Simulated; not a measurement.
# Sr2SbMnO6, PBE: a self-consistent calculation at fixed positions

Program: an electronic-structure code (development build), plane waves with its own PAW datasets. The cell matches entry 2101591 of the Crystallography Open Database, at 1.041 times its volume per atom.

## Input

Lengths are in Å, energies in eV and positions fractional. Keys for the starting density, mixing and convergence are left out.

```yaml
crystal:
  lattice:
    - [0.0, 5.601316, 0.0]
    - [5.601316, 0.0, 0.0]
    - [2.800658, 2.800658, -4.074283]
  atoms:
    - { symbol: Sr, position: [0.258, 0.758, 0.484] }
    - { symbol: Sr, position: [0.758, 0.258, 0.484] }
    - { symbol: Sb, position: [0.001, 0.001, 0.998] }
    - { symbol: Mn, position: [0.496, 0.496, 0.008] }
    - { symbol: O, position: [0.767, 0.767, 0.466] }
    - { symbol: O, position: [0.232, 0.232, 0.536] }
    - { symbol: O, position: [0.263, 0.263, 0.956] }
    - { symbol: O, position: [0.263, 0.781, 0.956] }
    - { symbol: O, position: [0.781, 0.781, 0.956] }
    - { symbol: O, position: [0.781, 0.263, 0.956] }
kpoints:
  mp_grid: { grid: [4, 4, 5], shift: [0.0, 0.0, 0.0] }
magnetization:
  spin_polarized: false
scf:
  occupations: { method: fermi_dirac }
  lower_state_search: "off"
hamiltonian:
  pseudopotentials: { kind: paw }
  xc: pbe
basis:
  ecutwfc: 420
```

## Result

- Free energy: -20879.9375 eV per cell, -2087.9937 eV per atom (its zero depends on the PAW datasets)
- Energy extrapolated to zero smearing: -20879.7863 eV per cell
- Valence electrons: 86
- k-points at the start of the run: 27
- Spin: not polarised

Electrons near each atom are the smooth valence density's integral over a sphere (radii in Å: Sr 1.40, Sb 1.40, Mn 1.40, O 0.95). The spheres may overlap, only waves up to 11 Å⁻¹ are summed, and the values aren't ionic charges.

| Atom | Electrons |
|---|---|
| Sr 1 | 8.01 |
| Sr 2 | 8.01 |
| Sb 3 | 14.65 |
| Mn 4 | 14.49 |
| O 5 | 5.73 |
| O 6 | 5.76 |
| O 7 | 5.74 |
| O 8 | 5.74 |
| O 9 | 5.74 |
| O 10 | 5.74 |

Long-wave Fourier components of the smooth valence density, as the integral over the cell of the density times exp(-iG·r), in electrons:

| h k l | d, Å | Re | Im |
|---|---|---|---|
| 0 1 0 | 4.616 | 1.32 | -0.56 |
| 0 1 1 | 4.616 | 1.32 | 0.56 |
| 1 0 0 | 4.616 | 1.32 | -0.56 |
| 1 0 1 | 4.616 | 1.32 | 0.56 |
| 0 0 1 | 4.074 | 20.0 | 4.07 |
| 1 1 1 | 3.961 | 20.5 | 0.00 |
| 1 -1 0 | 3.961 | 20.5 | 0.00 |
| 1 1 0 | 2.840 | 18.4 | -0.49 |
| 1 1 2 | 2.840 | 18.4 | 0.49 |
| 1 -1 1 | 2.840 | 18.4 | 0.49 |
| 1 -1 -1 | 2.840 | 18.4 | -0.49 |
| 0 2 1 | 2.801 | 18.0 | 0.00 |
| 2 0 1 | 2.801 | 18.0 | 0.00 |
| 0 1 2 | 2.444 | -3.32 | 1.19 |

This state isn't known to be the ground state. Spin polarisation was switched off, and a magnetic state may lie much lower.
